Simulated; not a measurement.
# TiSe4, PBE +U with spin-orbit coupling: a self-consistent calculation at fixed positions

Program: an electronic-structure code (development build), plane waves with its own PAW datasets. The cell is a crystal's, with a point defect. It was generated, and needn't be a real material.

## Input

Lengths are in Å, energies in eV and positions fractional. Keys for the starting density, mixing and convergence are left out.

```yaml
crystal:
  lattice:
    - [3.318358, -0.030644, -0.023804]
    - [-1.685717, 2.854663, 0.009115]
    - [-0.094988, -0.012839, 13.006592]
  atoms:
    - { symbol: Ti, position: [0.291506, 0.642723, 0.24728], spin: 1, spin_axis: [-0.0073, -0.00099, 0.99997] }
    - { symbol: Se, position: [0.425066, 0.745547, 0.635268] }
    - { symbol: Se, position: [0.71127, 0.397271, 0.140263] }
    - { symbol: Se, position: [0.317114, 0.702329, 0.861466] }
    - { symbol: Se, position: [0.706564, 0.280861, 0.385306] }
kpoints:
  mp_grid: { grid: [6, 6, 2], shift: [0.5, 0.5, 0.0] }
magnetization:
  noncollinear: true
  spin_orbit: true
scf:
  occupations: { method: fermi_dirac, width: 0.1441 }
hamiltonian:
  pseudopotentials: { kind: paw_fr }
  xc: pbe
  hubbard:
    sites: [{ species: Ti, l: d, u_eff: 6.89 }]
    projectors: all-electron-ortho-atomic
basis:
  ecutwfc: 420
```

## Result

- Free energy: -24370.5105 eV per cell, -4874.1021 eV per atom (its zero depends on the PAW datasets)
- Energy extrapolated to zero smearing: -24370.3838 eV per cell
- Valence electrons: 76
- k-points at the start of the run: 72
- Spin: spinor wavefunctions
- Total spin moment of the cell: about (-0.7, 0.5, 0.1) μB

Electrons near each atom are the smooth valence density's integral over a sphere (radii in Å: Ti 1.40, Se 1.40). The spheres may overlap, only waves up to 11 Å⁻¹ are summed, and the values aren't ionic charges. The spin moments are the program's own, under a smooth weight round each atom that overlaps its neighbours', so an atom can show some of a neighbour's spin and they needn't add up to the total.

| Atom | Electrons | Spin moment (x, y, z), μB |
|---|---|---|
| Ti 1 | 11.40 | -0.66, 0.44, 0.05 |
| Se 2 | 14.48 | -0.01, 0.00, 0.00 |
| Se 3 | 15.48 | 0.03, -0.02, 0.00 |
| Se 4 | 14.48 | 0.00, 0.00, 0.00 |
| Se 5 | 15.05 | 0.04, -0.03, -0.01 |

Eigenvalues of the Hubbard occupation matrices (spin and orbital together):

- Ti 1 3d: 0.07 0.10 0.13 0.14 0.16 0.19 0.24 0.34 0.46 0.91

Long-wave Fourier components of the smooth valence density, as its integral over the cell times exp(-iG·r), in electrons:

| h k l | d, Å | Re | Im |
|---|---|---|---|
| 0 0 1 | 13.006 | -1.84 | -10.3 |
| 0 0 2 | 6.503 | -15.7 | -0.34 |
| 0 0 3 | 4.335 | -5.15 | 5.75 |
| 0 0 4 | 3.251 | -35.6 | 6.90 |
| 1 -1 0 | 2.888 | -30.2 | 7.42 |
| 1 0 0 | 2.842 | -20.6 | -0.46 |
| 0 1 0 | 2.839 | -18.1 | 8.97 |
| 1 -1 -1 | 2.826 | 19.5 | -8.52 |
| 1 -1 1 | 2.812 | -14.9 | 0.00 |
| 1 0 -1 | 2.784 | -14.6 | 0.38 |
| 0 1 -1 | 2.775 | 15.7 | -6.19 |
| 0 1 1 | 2.772 | -26.9 | 12.8 |
| 1 0 1 | 2.768 | 22.1 | -8.57 |
| 1 -1 -2 | 2.651 | 7.37 | 1.65 |

This state isn't known to be the ground state.
